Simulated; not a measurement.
# Sr2MnO4, PBE: a self-consistent calculation at fixed positions

Program: an electronic-structure code (development build), plane waves with its own PAW datasets. The cell is a slab in vacuum. It was generated, and needn't be a real material.

## Input

Lengths are in Å, energies in eV and positions fractional. Keys for the starting density, mixing and convergence are left out.

```yaml
crystal:
  lattice:
    - [3.813289, 0.0, 0.0]
    - [0.021074, -3.855395, 0.0]
    - [0.0, 0.0, 14.404528]
  atoms:
    - { symbol: Sr, position: [0.721036, 0.249402, 0.342562] }
    - { symbol: Sr, position: [0.738788, 0.251022, 0.089978] }
    - { symbol: Mn, position: [0.22674, 0.749171, 0.213759] }
    - { symbol: O, position: [0.231677, 0.263989, 0.217097] }
    - { symbol: O, position: [0.731004, 0.747041, 0.212787] }
    - { symbol: O, position: [0.266771, 0.759782, 0.076025] }
    - { symbol: O, position: [0.214019, 0.716872, 0.346816] }
kpoints:
  mp_grid: { grid: [5, 5, 1], shift: [0.5, 0.5, 0.0] }
magnetization:
  spin_polarized: false
scf:
  occupations: { method: fermi_dirac }
  lower_state_search: "off"
hamiltonian:
  pseudopotentials: { kind: paw }
  xc: pbe
basis:
  ecutwfc: 420
```

## Result

- Free energy: -13261.9925 eV per cell, -1894.5704 eV per atom (its zero depends on the PAW datasets)
- Energy extrapolated to zero smearing: -13261.8706 eV per cell
- Valence electrons: 59
- k-points at the start of the run: 13
- Spin: not polarised

Electrons near each atom are the smooth valence density's integral over a sphere (radii in Å: Sr 1.40, Mn 1.40, O 0.95). The spheres may overlap, only waves up to 11 Å⁻¹ are summed, and the values aren't ionic charges.

| Atom | Electrons |
|---|---|
| Sr 1 | 8.05 |
| Sr 2 | 8.06 |
| Mn 3 | 15.71 |
| O 4 | 5.70 |
| O 5 | 5.71 |
| O 6 | 5.58 |
| O 7 | 5.61 |

Long-wave Fourier components of the smooth valence density, as its integral over the cell times exp(-iG·r), in electrons:

| h k l | d, Å | Re | Im |
|---|---|---|---|
| 0 0 1 | 14.405 | 10.7 | -46.8 |
| 0 0 2 | 7.202 | -21.3 | -10.2 |
| 0 0 3 | 4.801 | -2.38 | 3.21 |
| 0 1 0 | 3.855 | -1.37 | 10.1 |
| 1 0 0 | 3.813 | 0.81 | -10.1 |
| 0 1 1 | 3.724 | 10.3 | 3.98 |
| 0 1 -1 | 3.724 | -8.88 | 1.37 |
| 1 0 1 | 3.686 | -10.2 | -3.53 |
| 1 0 -1 | 3.686 | 9.03 | -1.12 |
| 0 0 4 | 3.601 | 0.09 | -0.08 |
| 0 1 2 | 3.399 | 5.55 | -9.46 |
| 0 1 -2 | 3.399 | -3.52 | -7.63 |
| 1 0 2 | 3.370 | -5.78 | 8.91 |
| 1 0 -2 | 3.370 | 2.06 | 8.42 |

This state isn't known to be the ground state.
